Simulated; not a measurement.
# In2HgBe4, a composed functional: a self-consistent calculation at fixed positions

Program: an electronic-structure code (development build), plane waves with its own PAW datasets. The cell is a known structure type with other elements put in, at an estimated volume. It was generated, and needn't be a real material.

## Input

Lengths are in Å, energies in eV and positions fractional. Keys for the starting density, mixing and convergence are left out.

```yaml
crystal:
  lattice:
    - [0.0, 5.058722, 0.0]
    - [5.058722, 0.0, 0.0]
    - [2.529361, 2.529361, -4.759169]
  atoms:
    - { symbol: In, position: [0.75, 0.25, 0.5] }
    - { symbol: Hg, position: [0.0, 0.0, 0.0] }
    - { symbol: Be, position: [0.403, 0.413, 0.724] }
    - { symbol: Be, position: [0.587, 0.127, 0.276] }
    - { symbol: Be, position: [0.873, 0.863, 0.724] }
    - { symbol: Be, position: [0.137, 0.597, 0.276] }
    - { symbol: In, position: [0.5, 0.5, 0.0] }
kpoints:
  mp_grid: { grid: [4, 4, 4], shift: [0.0, 0.0, 0.5] }
magnetization:
  spin_polarized: false
scf:
  occupations: { method: fermi_dirac }
  lower_state_search: "off"
hamiltonian:
  pseudopotentials: { kind: paw }
  xc: { exchange: r2scan, correlation: pbesol }
basis:
  ecutwfc: 500
```

## Result

- Free energy: -25447.1597 eV per cell, -3635.3085 eV per atom (its zero depends on the PAW datasets)
- Energy extrapolated to zero smearing: -25447.1043 eV per cell
- Valence electrons: 54
- k-points at the start of the run: 12
- Spin: not polarised

Electrons near each atom are the smooth valence density's integral over a sphere (radii in Å: In 1.40, Hg 1.40, Be 1.31). The spheres may overlap, only waves up to 11 Å⁻¹ are summed, and the values aren't ionic charges.

| Atom | Electrons |
|---|---|
| In 1 | 12.04 |
| Hg 2 | 18.79 |
| Be 3 | 2.16 |
| Be 4 | 2.16 |
| Be 5 | 2.16 |
| Be 6 | 2.16 |
| In 7 | 12.09 |

Long-wave Fourier components of the smooth valence density, as its integral over the cell times exp(-iG·r), in electrons:

| h k l | d, Å | Re | Im |
|---|---|---|---|
| 0 0 1 | 4.759 | 15.6 | 0.00 |
| 0 1 0 | 4.467 | 5.59 | -9.89 |
| 0 1 1 | 4.467 | 5.59 | 9.89 |
| 1 0 0 | 4.467 | 5.59 | 9.89 |
| 1 0 1 | 4.467 | 5.59 | -9.89 |
| 1 1 1 | 3.577 | 14.3 | 0.00 |
| 1 -1 0 | 3.577 | 14.3 | 0.00 |
| 1 1 0 | 2.859 | 26.4 | 1.76 |
| 1 1 2 | 2.859 | 26.4 | -1.76 |
| 1 -1 1 | 2.859 | 26.4 | 1.76 |
| 1 -1 -1 | 2.859 | 26.4 | -1.76 |
| 0 1 2 | 2.688 | 4.67 | -6.88 |
| 0 1 -1 | 2.688 | 4.67 | 6.88 |
| 1 0 2 | 2.688 | 4.67 | 6.88 |

This state isn't known to be the ground state.
